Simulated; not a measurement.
# Pd, r2SCAN: a self-consistent calculation at fixed positions

Program: an electronic-structure code (development build), plane waves with its own PAW datasets. The cell is a known structure type with other elements put in, at an estimated volume. It was generated, and needn't be a real material.

## Input

Lengths are in Å, energies in eV and positions fractional. Keys for the starting density, mixing and convergence are left out.

```yaml
crystal:
  lattice:
    - [0.0, 1.954688, 1.954688]
    - [1.954688, 0.0, 1.954688]
    - [1.954688, 1.954688, 0.0]
  atoms:
    - { symbol: Pd, position: [0.0, 0.0, 0.0] }
kpoints:
  mp_grid: { grid: [8, 8, 8], shift: [0.0, 0.0, 0.0] }
magnetization:
  spin_polarized: false
scf:
  occupations: { method: tetrahedron }
  lower_state_search: "off"
hamiltonian:
  pseudopotentials: { kind: paw }
  xc: r2scan
basis:
  ecutwfc: 500
```

## Result

- Free energy: -6985.7286 eV per cell, -6985.7286 eV per atom (its zero depends on the PAW datasets)
- Valence electrons: 18
- k-points at the start of the run: 29
- Spin: not polarised

Electrons near each atom are the smooth valence density's integral over a sphere (radii in Å: Pd 1.40). The spheres may overlap, only waves up to 11 Å⁻¹ are summed, and the values aren't ionic charges.

| Atom | Electrons |
|---|---|
| Pd 1 | 17.36 |

Long-wave Fourier components of the smooth valence density, as its integral over the cell times exp(-iG·r), in electrons:

| h k l | d, Å | Re | Im |
|---|---|---|---|
| 0 0 1 | 2.257 | 8.74 | 0.00 |
| 0 1 0 | 2.257 | 8.74 | 0.00 |
| 1 0 0 | 2.257 | 8.74 | 0.00 |
| 1 1 1 | 2.257 | 8.74 | 0.00 |
| 0 1 1 | 1.955 | 7.16 | 0.00 |
| 1 0 1 | 1.955 | 7.16 | 0.00 |
| 1 1 0 | 1.955 | 7.16 | 0.00 |
| 0 1 -1 | 1.382 | 3.37 | 0.00 |
| 1 0 -1 | 1.382 | 3.37 | 0.00 |
| 1 1 2 | 1.382 | 3.37 | 0.00 |
| 1 2 1 | 1.382 | 3.37 | 0.00 |
| 1 -1 0 | 1.382 | 3.37 | 0.00 |
| 2 1 1 | 1.382 | 3.37 | 0.00 |
| 1 2 2 | 1.179 | 1.89 | 0.00 |

This state isn't known to be the ground state.
